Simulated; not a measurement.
# LaB6, PBE with spin-orbit coupling: a self-consistent calculation at fixed positions

Program: an electronic-structure code (development build), plane waves with its own PAW datasets. The cell is strained, with displaced atoms. It was generated, and needn't be a real material.

## Input

Lengths are in Å, energies in eV and positions fractional. Keys for the starting density, mixing and convergence are left out.

```yaml
crystal:
  lattice:
    - [4.134723, 0.010578, 0.071348]
    - [0.010578, 4.059039, 0.067881]
    - [0.071348, 0.067881, 4.236831]
  atoms:
    - { symbol: La, position: [0.986702, 0.989674, 0.977839] }
    - { symbol: B, position: [0.177986, 0.496752, 0.52552] }
    - { symbol: B, position: [0.508269, 0.229064, 0.475068] }
    - { symbol: B, position: [0.82739, 0.468457, 0.469353] }
    - { symbol: B, position: [0.511705, 0.787645, 0.494784] }
    - { symbol: B, position: [0.531068, 0.444036, 0.212981] }
    - { symbol: B, position: [0.46759, 0.568422, 0.778092] }
kpoints:
  mp_grid: { grid: [4, 5, 4], shift: [0.0, 0.5, 0.5] }
magnetization:
  noncollinear: true
  spin_orbit: true
scf:
  occupations: { method: fermi_dirac, width: 0.0203 }
hamiltonian:
  pseudopotentials: { kind: paw_fr }
  xc: pbe
basis:
  ecutwfc: 420
```

## Result

- Free energy: -7190.8220 eV per cell, -1027.2603 eV per atom (its zero depends on the PAW datasets)
- Energy extrapolated to zero smearing: -7190.8209 eV per cell
- Valence electrons: 29
- k-points at the start of the run: 40
- Spin: spinor wavefunctions, with every site's spin moment under 0.01 μB

Electrons near each atom are the smooth valence density's integral over a sphere (radii in Å: La 1.40, B 1.15). The spheres may overlap, only waves up to 11 Å⁻¹ are summed, and the values aren't ionic charges.

| Atom | Electrons |
|---|---|
| La 1 | 8.23 |
| B 2 | 3.72 |
| B 3 | 3.93 |
| B 4 | 3.78 |
| B 5 | 3.62 |
| B 6 | 3.70 |
| B 7 | 3.55 |

Long-wave Fourier components of the smooth valence density, as its integral over the cell times exp(-iG·r), in electrons:

| h k l | d, Å | Re | Im |
|---|---|---|---|
| 0 0 1 | 4.233 | -1.15 | 0.45 |
| 1 0 0 | 4.133 | -0.09 | 0.75 |
| 0 1 0 | 4.057 | -0.90 | 0.04 |
| 1 0 1 | 3.009 | 5.97 | 1.01 |
| 0 1 1 | 2.978 | 4.28 | 1.19 |
| 1 0 -1 | 2.908 | 3.73 | -0.61 |
| 1 1 0 | 2.902 | 4.74 | 0.47 |
| 1 -1 0 | 2.889 | 3.98 | 0.34 |
| 0 1 -1 | 2.883 | 6.56 | 0.03 |
| 1 1 1 | 2.448 | 4.33 | 0.74 |
| 1 -1 1 | 2.387 | 2.57 | 0.28 |
| 1 -1 -1 | 2.386 | 5.72 | -0.48 |
| 1 1 -1 | 2.342 | 3.50 | 0.04 |
| 0 0 2 | 2.117 | 2.97 | 0.70 |

This state isn't known to be the ground state.
